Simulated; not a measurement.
# TlPd3, PBE: a self-consistent calculation at fixed positions

Program: an electronic-structure code (development build), plane waves with its own PAW datasets. The cell matches entry 1522856 of the Crystallography Open Database, at 1.050 times its volume per atom.

## Input

Lengths are in Å, energies in eV and positions fractional. Keys for the starting density, mixing and convergence are left out.

```yaml
crystal:
  lattice:
    - [0.0, 4.213644, 0.0]
    - [4.213644, 0.0, 0.0]
    - [2.106822, 2.106822, -3.809658]
  atoms:
    - { symbol: Tl, position: [0.0, 0.0, 0.0] }
    - { symbol: Pd, position: [0.75, 0.25, 0.5] }
    - { symbol: Pd, position: [0.25, 0.75, 0.5] }
    - { symbol: Pd, position: [0.5, 0.5, 0.0] }
kpoints:
  mp_grid: { grid: [5, 5, 5], shift: [0.0, 0.0, 0.5] }
magnetization:
  spin_polarized: false
scf:
  occupations: { method: fermi_dirac }
  lower_state_search: "off"
hamiltonian:
  pseudopotentials: { kind: paw }
  xc: pbe
basis:
  ecutwfc: 420
```

## Result

- Free energy: -32363.5287 eV per cell, -8090.8822 eV per atom (its zero depends on the PAW datasets)
- Energy extrapolated to zero smearing: -32363.5014 eV per cell
- Valence electrons: 67
- k-points at the start of the run: 18
- Spin: not polarised

Electrons near each atom are the smooth valence density's integral over a sphere (radii in Å: Tl 1.40, Pd 1.40). The spheres may overlap, only waves up to 11 Å⁻¹ are summed, and the values aren't ionic charges.

| Atom | Electrons |
|---|---|
| Tl 1 | 11.43 |
| Pd 2 | 17.27 |
| Pd 3 | 17.27 |
| Pd 4 | 17.27 |

Long-wave Fourier components of the smooth valence density, as its integral over the cell times exp(-iG·r), in electrons:

| h k l | d, Å | Re | Im |
|---|---|---|---|
| 0 0 1 | 3.810 | -5.08 | 0.00 |
| 0 1 0 | 3.687 | -5.06 | 0.00 |
| 0 1 1 | 3.687 | -5.06 | 0.00 |
| 1 0 0 | 3.687 | -5.06 | 0.00 |
| 1 0 1 | 3.687 | -5.06 | 0.00 |
| 1 1 1 | 2.979 | -4.74 | 0.00 |
| 1 -1 0 | 2.979 | -4.74 | 0.00 |
| 1 1 0 | 2.347 | 32.5 | 0.00 |
| 1 1 2 | 2.347 | 32.5 | 0.00 |
| 1 -1 1 | 2.347 | 32.5 | 0.00 |
| 1 -1 -1 | 2.347 | 32.5 | 0.00 |
| 0 1 2 | 2.175 | -3.93 | 0.00 |
| 0 1 -1 | 2.175 | -3.93 | 0.00 |
| 1 0 2 | 2.175 | -3.93 | 0.00 |

This state isn't known to be the ground state.
